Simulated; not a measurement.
# Cu4Na4O8, PBE +U: a self-consistent calculation at fixed positions

Program: an electronic-structure code (development build), plane waves with its own PAW datasets. The cell is a known structure type with other elements put in, at an estimated volume. It was generated, and needn't be a real material.

## Input

Lengths are in Å, energies in eV and positions fractional. Keys for the starting density, mixing and convergence are left out.

```yaml
crystal:
  lattice:
    - [5.7960585, 0.0, 0.0]
    - [0.0, 7.29207886, 0.0]
    - [0.0, 0.0, 5.49460589]
  atoms:
    - { symbol: Cu, position: [0.062, 0.13, 0.0], spin: 1.0 }
    - { symbol: Cu, position: [0.938, 0.87, 0.5], spin: 1.0 }
    - { symbol: Cu, position: [0.438, 0.63, 0.5], spin: 1.0 }
    - { symbol: Cu, position: [0.562, 0.37, 0.0], spin: 1.0 }
    - { symbol: Na, position: [0.416, 0.151, 0.489], spin: 0.0 }
    - { symbol: Na, position: [0.584, 0.849, 0.989], spin: 0.0 }
    - { symbol: Na, position: [0.084, 0.651, 0.989], spin: 0.0 }
    - { symbol: Na, position: [0.916, 0.349, 0.489], spin: 0.0 }
    - { symbol: O, position: [0.043, 0.084, 0.339], spin: 0.0 }
    - { symbol: O, position: [0.957, 0.916, 0.839], spin: 0.0 }
    - { symbol: O, position: [0.457, 0.584, 0.839], spin: 0.0 }
    - { symbol: O, position: [0.543, 0.416, 0.339], spin: 0.0 }
    - { symbol: O, position: [0.38, 0.153, 0.927], spin: 0.0 }
    - { symbol: O, position: [0.62, 0.847, 0.427], spin: 0.0 }
    - { symbol: O, position: [0.12, 0.653, 0.427], spin: 0.0 }
    - { symbol: O, position: [0.88, 0.347, 0.927], spin: 0.0 }
kpoints:
  mp_grid: { grid: [3, 3, 4], shift: [0.5, 0.5, 0.0] }
magnetization:
  spin_polarized: true
scf:
  occupations: { method: fermi_dirac }
hamiltonian:
  pseudopotentials: { kind: paw }
  xc: pbe
  hubbard:
    projectors: all-electron-ortho-atomic
    sites: [{ species: Cu, l: d, u_eff: 2.41 }]
basis:
  ecutwfc: 420
```

## Result

- Free energy: -36974.9051 eV per cell, -2310.9316 eV per atom (its zero depends on the PAW datasets)
- Energy extrapolated to zero smearing: -36974.7200 eV per cell
- Valence electrons: 160
- k-points at the start of the run: 12
- Spin: collinear
- Total spin moment of the cell: about 7.2 μB

Electrons near each atom are the smooth valence density's integral over a sphere (radii in Å: Cu 1.40, Na 1.40, O 0.95). The spheres may overlap, only waves up to 11 Å⁻¹ are summed, and the values aren't ionic charges. The spin moments are the program's own, from other spheres that don't overlap.

| Atom | Electrons | Spin moment, μB |
|---|---|---|
| Cu 1 | 19.17 | 0.71 |
| Cu 2 | 19.17 | 0.71 |
| Cu 3 | 19.17 | 0.71 |
| Cu 4 | 19.17 | 0.71 |
| Na 5 | 8.35 | 0.00 |
| Na 6 | 8.35 | 0.00 |
| Na 7 | 8.35 | 0.00 |
| Na 8 | 8.35 | 0.00 |
| O 9 | 5.58 | 0.46 |
| O 10 | 5.58 | 0.46 |
| O 11 | 5.58 | 0.46 |
| O 12 | 5.58 | 0.46 |
| O 13 | 5.53 | 0.48 |
| O 14 | 5.53 | 0.48 |
| O 15 | 5.53 | 0.48 |
| O 16 | 5.53 | 0.48 |

Long-wave Fourier components of the smooth valence density, as its integral over the cell times exp(-iG·r), in electrons:

| h k l | d, Å | Re | Im |
|---|---|---|---|
| 1 1 0 | 4.537 | 35.5 | 0.00 |
| 1 -1 0 | 4.537 | 35.5 | 0.00 |
| 0 1 1 | 4.388 | -3.10 | -33.3 |
| 0 1 -1 | 4.388 | 3.10 | -33.3 |
| 0 2 0 | 3.646 | -10.1 | 0.00 |
| 1 1 1 | 3.499 | -1.04 | -12.0 |
| 1 1 -1 | 3.499 | 1.04 | -12.0 |
| 1 -1 1 | 3.499 | -1.04 | -12.0 |
| 1 -1 -1 | 3.499 | 1.04 | -12.0 |
| 1 2 0 | 3.086 | -51.0 | 0.00 |
| 1 -2 0 | 3.086 | 51.0 | 0.00 |
| 2 0 0 | 2.898 | 69.4 | 0.00 |
| 0 0 2 | 2.747 | 83.5 | 32.1 |
| 2 1 0 | 2.693 | -0.64 | 0.00 |

This state isn't known to be the ground state.
